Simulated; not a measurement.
# Ta4O10, r2SCAN: a self-consistent calculation at fixed positions

Program: an electronic-structure code (development build), plane waves with its own PAW datasets. The cell is strained, with displaced atoms. It was generated, and needn't be a real material.

## Input

Lengths are in Å, energies in eV and positions fractional. Keys for the starting density, mixing and convergence are left out.

```yaml
crystal:
  lattice:
    - [6.42085169, 2.43286439, -0.05373771]
    - [6.42391123, -2.44092365, 0.0557588]
    - [1.36743741, 0.11999643, -5.38969568]
  atoms:
    - { symbol: Ta, position: [0.39546297, 0.90013501, 0.72956774] }
    - { symbol: Ta, position: [0.0895562, 0.6328455, 0.75245684] }
    - { symbol: Ta, position: [0.62730927, 0.09509638, 0.24944452] }
    - { symbol: Ta, position: [0.88563155, 0.40382999, 0.23309304] }
    - { symbol: O, position: [0.10383784, 0.90245246, 0.76085524] }
    - { symbol: O, position: [0.9005572, 0.08437274, 0.24162205] }
    - { symbol: O, position: [0.42411578, 0.33567176, 0.03541833] }
    - { symbol: O, position: [0.6658245, 0.55266257, 0.49473436] }
    - { symbol: O, position: [0.57417579, 0.64504061, 0.00126644] }
    - { symbol: O, position: [0.34440464, 0.44598879, 0.49646014] }
    - { symbol: O, position: [0.72491338, 0.87440914, 0.63583316] }
    - { symbol: O, position: [0.12928511, 0.26571698, 0.82449187] }
    - { symbol: O, position: [0.28314843, 0.11055768, 0.36773626] }
    - { symbol: O, position: [0.84700816, 0.7458962, 0.14195368] }
kpoints:
  mp_grid: { grid: [4, 4, 4], shift: [0.0, 0.0, 0.5] }
magnetization:
  spin_polarized: false
scf:
  occupations: { method: fermi_dirac }
  lower_state_search: "off"
hamiltonian:
  pseudopotentials: { kind: paw }
  xc: r2scan
basis:
  ecutwfc: 500
```

## Result

- Free energy: -45476.4283 eV per cell, -3248.3163 eV per atom (its zero depends on the PAW datasets)
- Energy extrapolated to zero smearing: -45476.4283 eV per cell
- Valence electrons: 112
- k-points at the start of the run: 32
- Spin: not polarised

Electrons near each atom are the smooth valence density's integral over a sphere (radii in Å: Ta 1.40, O 0.95). The spheres may overlap, only waves up to 11 Å⁻¹ are summed, and the values aren't ionic charges.

| Atom | Electrons |
|---|---|
| Ta 1 | 12.19 |
| Ta 2 | 12.10 |
| Ta 3 | 13.18 |
| Ta 4 | 12.16 |
| O 5 | 5.80 |
| O 6 | 5.83 |
| O 7 | 6.03 |
| O 8 | 6.03 |
| O 9 | 5.83 |
| O 10 | 5.91 |
| O 11 | 5.88 |
| O 12 | 5.89 |
| O 13 | 5.80 |
| O 14 | 5.96 |

Long-wave Fourier components of the smooth valence density, as its integral over the cell times exp(-iG·r), in electrons:

| h k l | d, Å | Re | Im |
|---|---|---|---|
| 1 1 0 | 6.225 | -12.0 | 0.23 |
| 0 0 1 | 5.386 | -0.88 | -1.00 |
| 1 1 1 | 4.683 | 2.89 | -0.03 |
| 0 1 0 | 4.554 | 1.50 | 2.10 |
| 1 0 0 | 4.517 | -0.92 | 2.63 |
| 1 0 1 | 3.708 | 27.1 | 4.22 |
| 1 1 -1 | 3.653 | -1.42 | 1.65 |
| 0 1 1 | 3.563 | -23.7 | 0.60 |
| 0 1 -1 | 3.398 | 18.4 | -1.19 |
| 1 0 -1 | 3.257 | -19.2 | -0.30 |
| 1 2 0 | 3.178 | 0.40 | 1.63 |
| 2 1 0 | 3.140 | 2.91 | -0.04 |
| 2 2 0 | 3.112 | -26.5 | 2.42 |
| 2 2 1 | 3.038 | 0.25 | -1.02 |

This state isn't known to be the ground state.
